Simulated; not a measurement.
# O6Ru2Ca2, PBE with spin-orbit coupling: a self-consistent calculation at fixed positions

Program: an electronic-structure code (development build), plane waves with its own PAW datasets. The cell is a known structure type with other elements put in, at an estimated volume. It was generated, and needn't be a real material.

## Input

Lengths are in Å, energies in eV and positions fractional. Keys for the starting density, mixing and convergence are left out.

```yaml
crystal:
  lattice:
    - [3.142948, 0.0, 0.0]
    - [1.571474, -4.924285, 0.0]
    - [0.0, 0.0, -7.288241]
  atoms:
    - { symbol: O, position: [0.6296, 0.7408, 0.9447] }
    - { symbol: O, position: [0.3704, 0.2592, 0.4447] }
    - { symbol: O, position: [0.3704, 0.2592, 0.0553] }
    - { symbol: O, position: [0.6296, 0.7408, 0.5553] }
    - { symbol: O, position: [0.9331, 0.1338, 0.75] }
    - { symbol: O, position: [0.0669, 0.8662, 0.25] }
    - { symbol: Ru, position: [0.0, 0.0, 0.0] }
    - { symbol: Ru, position: [0.0, 0.0, 0.5] }
    - { symbol: Ca, position: [0.2498, 0.5004, 0.75] }
    - { symbol: Ca, position: [0.7502, 0.4996, 0.25] }
kpoints:
  mp_grid: { grid: [6, 4, 3], shift: [0.0, 0.5, 0.5] }
magnetization:
  noncollinear: true
  spin_orbit: true
scf:
  occupations: { method: fermi_dirac, width: 0.0143 }
hamiltonian:
  pseudopotentials: { kind: paw_fr }
  xc: pbe
basis:
  ecutwfc: 420
```

## Result

- Free energy: -18801.9853 eV per cell, -1880.1985 eV per atom (its zero depends on the PAW datasets)
- Energy extrapolated to zero smearing: -18801.9835 eV per cell
- Valence electrons: 88
- k-points at the start of the run: 24
- Spin: spinor wavefunctions, with every site's spin moment under 0.01 μB

Electrons near each atom are the smooth valence density's integral over a sphere (radii in Å: O 0.95, Ru 1.40, Ca 1.40). The spheres may overlap, only waves up to 11 Å⁻¹ are summed, and the values aren't ionic charges.

| Atom | Electrons |
|---|---|
| O 1 | 5.66 |
| O 2 | 5.66 |
| O 3 | 5.66 |
| O 4 | 5.66 |
| O 5 | 5.75 |
| O 6 | 5.75 |
| Ru 7 | 15.63 |
| Ru 8 | 15.63 |
| Ca 9 | 8.62 |
| Ca 10 | 8.62 |

Long-wave Fourier components of the smooth valence density, as the integral over the cell of the density times exp(-iG·r), in electrons:

| h k l | d, Å | Re | Im |
|---|---|---|---|
| 0 1 0 | 4.924 | 16.3 | 0.00 |
| 0 1 1 | 4.080 | 0.55 | 0.00 |
| 0 1 -1 | 4.080 | -0.55 | 0.00 |
| 0 0 2 | 3.644 | 14.3 | 0.00 |
| 1 0 0 | 2.994 | 14.8 | 0.00 |
| 1 1 0 | 2.994 | 14.8 | 0.00 |
| 0 1 2 | 2.929 | 22.9 | 0.00 |
| 0 1 -2 | 2.929 | 22.9 | 0.00 |
| 1 0 1 | 2.770 | 2.88 | 0.00 |
| 1 0 -1 | 2.770 | -2.88 | 0.00 |
| 1 1 1 | 2.770 | -2.88 | 0.00 |
| 1 1 -1 | 2.770 | 2.88 | 0.00 |
| 0 2 0 | 2.462 | 8.67 | 0.00 |
| 0 2 1 | 2.333 | 7.74 | 0.00 |

This state isn't known to be the ground state.
